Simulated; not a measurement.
# F2Ni2, PBE0: a self-consistent calculation at fixed positions

Program: an electronic-structure code (development build), plane waves with its own PAW datasets. The cell is a known structure type with other elements put in, at an estimated volume. It was generated, and needn't be a real material.

## Input

Lengths are in Å, energies in eV and positions fractional. Keys for the starting density, mixing and convergence are left out.

```yaml
crystal:
  lattice:
    - [3.01823721, 0.0, 0.0]
    - [0.0, 3.01823721, 0.0]
    - [0.0, 0.0, 4.88550301]
  atoms:
    - { symbol: F, position: [0.25, 0.25, 0.8574], spin: 0.0 }
    - { symbol: F, position: [0.75, 0.75, 0.1426], spin: 0.0 }
    - { symbol: Ni, position: [0.25, 0.25, 0.2539], spin: 2.0 }
    - { symbol: Ni, position: [0.75, 0.75, 0.7461], spin: 2.0 }
kpoints:
  mp_grid: { grid: [4, 4, 2], shift: [0, 0, 0] }
magnetization:
  spin_polarized: true
scf:
  occupations: { method: fermi_dirac }
hamiltonian:
  pseudopotentials: { kind: paw }
  xc: pbe0
basis:
  ecutwfc: 420
```

## Result

The hybrid ran on the mesh above. Its free energy and density were then corrected to a 6×6×4 mesh, by adding the change that a PBE run showed between the two meshes.

- Free energy: -13290.4099 eV per cell, -3322.6025 eV per atom (its zero depends on the PAW datasets)
- Valence electrons: 50
- k-points at the start of the run: 12
- Spin: collinear
- Total spin moment of the cell: about 3.2 μB

Electrons near each atom are the smooth valence density's integral over a sphere (radii in Å: F 0.96, Ni 1.38). The spheres may overlap, only waves up to 11 Å⁻¹ are summed, and the values aren't ionic charges. The spin moments are the program's own, from other spheres that don't overlap.

| Atom | Electrons | Spin moment, μB |
|---|---|---|
| F 1 | 6.79 | 0.10 |
| F 2 | 6.79 | 0.10 |
| Ni 3 | 17.29 | 1.41 |
| Ni 4 | 17.29 | 1.41 |

Long-wave Fourier components of the smooth valence density, as its integral over the cell times exp(-iG·r), in electrons:

| h k l | d, Å | Re | Im |
|---|---|---|---|
| 0 0 1 | 4.886 | 7.02 | 0.00 |
| 0 1 1 | 2.568 | -17.2 | 0.00 |
| 0 1 -1 | 2.568 | 17.2 | 0.00 |
| 1 0 1 | 2.568 | -17.2 | 0.00 |
| 1 0 -1 | 2.568 | 17.2 | 0.00 |
| 0 0 2 | 2.443 | -26.1 | 0.00 |
| 1 1 0 | 2.134 | -30.8 | 0.00 |
| 1 -1 0 | 2.134 | 30.8 | 0.00 |
| 1 1 1 | 1.956 | -4.39 | 0.00 |
| 1 1 -1 | 1.956 | -4.39 | 0.00 |
| 1 -1 1 | 1.956 | 4.39 | 0.00 |
| 1 -1 -1 | 1.956 | 4.39 | 0.00 |
| 0 1 2 | 1.899 | 8.32 | 0.00 |
| 0 1 -2 | 1.899 | -8.32 | 0.00 |

This state isn't known to be the ground state.
